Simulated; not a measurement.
# LiZnP, a composed functional: a self-consistent calculation at fixed positions

Program: an electronic-structure code (development build), plane waves with its own PAW datasets. The cell is a slab in vacuum. It was generated, and needn't be a real material.

## Input

Lengths are in Å, energies in eV and positions fractional. Keys for the starting density, mixing and convergence are left out.

```yaml
crystal:
  lattice:
    - [3.988487, 0.0, 0.0]
    - [-1.994537, -3.483697, 0.0]
    - [0.0, 0.0, 18.74691543]
  atoms:
    - { symbol: Li, position: [0.190552, 0.863399, 0.45340792] }
    - { symbol: Zn, position: [0.489325, 0.510549, 0.54659208] }
    - { symbol: P, position: [0.845809, 0.207263, 0.4747637] }
kpoints:
  mp_grid: { grid: [5, 5, 1], shift: [0.0, 0.0, 0.0] }
magnetization:
  spin_polarized: false
scf:
  occupations: { method: fermi_dirac, width: 0.0123 }
  lower_state_search: "off"
hamiltonian:
  pseudopotentials: { kind: paw }
  xc: { exchange: rpbe, correlation: lyp }
efield:
  axis: 3
  dipole_correction: true
  amplitude: -0.21
basis:
  ecutwfc: 420
```

## Result

- Free energy: -4290.4233 eV per cell, -1430.1411 eV per atom (its zero depends on the PAW datasets)
- Energy extrapolated to zero smearing: -4290.4230 eV per cell
- Valence electrons: 20
- k-points at the start of the run: 13
- Spin: not polarised

Electrons near each atom are the smooth valence density's integral over a sphere (radii in Å: Li 1.40, Zn 1.40, P 1.39). The spheres may overlap, only waves up to 11 Å⁻¹ are summed, and the values aren't ionic charges.

| Atom | Electrons |
|---|---|
| Li 1 | 3.00 |
| Zn 2 | 10.91 |
| P 3 | 4.42 |

Long-wave Fourier components of the smooth valence density, as its integral over the cell times exp(-iG·r), in electrons:

| h k l | d, Å | Re | Im |
|---|---|---|---|
| 0 0 1 | 18.747 | -19.0 | 1.81 |
| 0 0 2 | 9.373 | 16.2 | -3.38 |
| 0 0 3 | 6.249 | -12.3 | 4.54 |
| 0 0 4 | 4.687 | 7.74 | -5.19 |
| 0 0 5 | 3.749 | -3.27 | 5.31 |
| 0 1 0 | 3.484 | -7.07 | -0.26 |
| 1 -1 0 | 3.462 | 6.43 | 1.30 |
| 1 0 0 | 3.461 | -6.88 | -0.44 |
| 0 1 1 | 3.425 | 6.61 | -2.74 |
| 0 1 -1 | 3.425 | 6.81 | 3.26 |
| 1 -1 1 | 3.404 | -6.64 | 1.77 |
| 1 -1 -1 | 3.404 | -5.55 | -4.25 |
| 1 0 1 | 3.404 | 6.49 | -2.53 |
| 1 0 -1 | 3.404 | 6.57 | 3.36 |

This state isn't known to be the ground state.
